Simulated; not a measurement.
# TiSe2Ca, r2SCAN: a self-consistent calculation at fixed positions

Program: an electronic-structure code (development build), plane waves with its own PAW datasets. The cell is a known structure type with other elements put in, at an estimated volume. It was generated, and needn't be a real material.

## Input

Lengths are in Å, energies in eV and positions fractional. Keys for the starting density, mixing and convergence are left out.

```yaml
crystal:
  lattice:
    - [1.922095, 3.329164, 0.0]
    - [-1.922095, 3.329164, 0.0]
    - [0.0, 0.0, 6.876977]
  atoms:
    - { symbol: Ti, position: [0.0, 0.0, 0.0] }
    - { symbol: Se, position: [0.33333, 0.33334, 0.238] }
    - { symbol: Se, position: [0.66667, 0.66666, 0.762] }
    - { symbol: Ca, position: [0.0, 0.0, 0.5] }
kpoints:
  mp_grid: { grid: [5, 5, 3], shift: [0.0, 0.0, 0.0] }
magnetization:
  spin_polarized: false
scf:
  occupations: { method: fermi_dirac }
  lower_state_search: "off"
hamiltonian:
  pseudopotentials: { kind: paw }
  xc: r2scan
basis:
  ecutwfc: 500
```

## Result

- Free energy: -15288.4511 eV per cell, -3822.1128 eV per atom (its zero depends on the PAW datasets)
- Energy extrapolated to zero smearing: -15288.3968 eV per cell
- Valence electrons: 54
- k-points at the start of the run: 12
- Spin: not polarised

Electrons near each atom are the smooth valence density's integral over a sphere (radii in Å: Ti 1.40, Se 1.40, Ca 1.40). The spheres may overlap, only waves up to 11 Å⁻¹ are summed, and the values aren't ionic charges.

| Atom | Electrons |
|---|---|
| Ti 1 | 10.61 |
| Se 2 | 15.22 |
| Se 3 | 15.22 |
| Ca 4 | 8.57 |

Long-wave Fourier components of the smooth valence density, as its integral over the cell times exp(-iG·r), in electrons:

| h k l | d, Å | Re | Im |
|---|---|---|---|
| 0 0 1 | 6.877 | 4.26 | 0.00 |
| 0 0 2 | 3.438 | -9.43 | 0.00 |
| 1 0 0 | 3.329 | 2.32 | 0.00 |
| 0 1 0 | 3.329 | 2.32 | 0.00 |
| 1 1 0 | 3.329 | 2.32 | 0.00 |
| 1 0 1 | 2.997 | -18.1 | 0.00 |
| 1 0 -1 | 2.997 | 19.7 | 0.00 |
| 0 1 1 | 2.997 | -18.1 | 0.00 |
| 0 1 -1 | 2.997 | 19.7 | 0.00 |
| 1 1 1 | 2.997 | 19.7 | 0.00 |
| 1 1 -1 | 2.997 | -18.1 | 0.00 |
| 0 1 2 | 2.392 | 17.2 | 0.00 |
| 0 1 -2 | 2.392 | 21.8 | 0.00 |
| 1 0 2 | 2.392 | 17.2 | 0.00 |

This state isn't known to be the ground state.
